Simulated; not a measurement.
# VF6Cs2Tl, a composed functional: a self-consistent calculation at fixed positions

Program: an electronic-structure code (development build), plane waves with its own PAW datasets. The cell is a slab in vacuum. It was generated, and needn't be a real material.

## Input

Lengths are in Å, energies in eV and positions fractional. Keys for the starting density, mixing and convergence are left out.

```yaml
crystal:
  lattice:
    - [6.841379, 0.0, 0.0]
    - [0.554692, 9.125528, 0.0]
    - [0.0, 0.0, 18.88854543]
  atoms:
    - { symbol: V, position: [0.107794, 0.091176, 0.46384506] }
    - { symbol: F, position: [0.80589, 0.599181, 0.54999182] }
    - { symbol: F, position: [0.099013, 0.307584, 0.45081181] }
    - { symbol: F, position: [0.910171, 0.092918, 0.53179173] }
    - { symbol: F, position: [0.122942, 0.895262, 0.46068626] }
    - { symbol: F, position: [0.380317, 0.107158, 0.51639652] }
    - { symbol: F, position: [0.388298, 0.618292, 0.54954959] }
    - { symbol: Cs, position: [0.601418, 0.356623, 0.45000818] }
    - { symbol: Cs, position: [0.587708, 0.869323, 0.46088462] }
    - { symbol: Tl, position: [0.088757, 0.610326, 0.45946011] }
kpoints:
  mp_grid: { grid: [3, 2, 1], shift: [0.0, 0.0, 0.0] }
magnetization:
  spin_polarized: false
scf:
  occupations: { method: fermi_dirac, width: 0.0267 }
  lower_state_search: "off"
hamiltonian:
  pseudopotentials: { kind: paw }
  xc: { exchange: { b88: 0.6, slater: 0.4 }, correlation: pbe }
efield:
  axis: 3
  dipole_correction: true
basis:
  ecutwfc: 420
```

## Result

- Free energy: -30183.5249 eV per cell, -3018.3525 eV per atom (its zero depends on the PAW datasets)
- Energy extrapolated to zero smearing: -30183.4958 eV per cell
- Valence electrons: 86
- k-points at the start of the run: 4
- Spin: not polarised

Electrons near each atom are the smooth valence density's integral over a sphere (radii in Å: V 1.40, F 0.96, Cs 1.40, Tl 1.40). The spheres may overlap, only waves up to 11 Å⁻¹ are summed, and the values aren't ionic charges.

| Atom | Electrons |
|---|---|
| V 1 | 12.63 |
| F 2 | 6.56 |
| F 3 | 6.63 |
| F 4 | 6.63 |
| F 5 | 6.69 |
| F 6 | 6.61 |
| F 7 | 6.55 |
| Cs 8 | 6.66 |
| Cs 9 | 6.67 |
| Tl 10 | 11.11 |

Long-wave Fourier components of the smooth valence density, as its integral over the cell times exp(-iG·r), in electrons:

| h k l | d, Å | Re | Im |
|---|---|---|---|
| 0 0 1 | 18.889 | -81.9 | -7.86 |
| 0 0 2 | 9.444 | 70.6 | 14.1 |
| 0 1 0 | 9.126 | 4.51 | -0.72 |
| 0 1 1 | 8.217 | -7.49 | -1.16 |
| 0 1 -1 | 8.217 | -2.45 | 2.92 |
| 1 0 0 | 6.829 | 15.2 | -13.1 |
| 0 1 2 | 6.562 | 10.8 | 2.54 |
| 0 1 -2 | 6.562 | 1.69 | -5.17 |
| 1 0 1 | 6.422 | -18.9 | 8.27 |
| 1 0 -1 | 6.422 | -10.5 | 17.3 |
| 0 0 3 | 6.296 | -54.3 | -17.6 |
| 1 1 0 | 5.634 | 2.27 | -9.59 |
| 1 0 2 | 5.534 | 21.2 | -3.27 |
| 1 0 -2 | 5.534 | 5.09 | -20.4 |

This state isn't known to be the ground state.
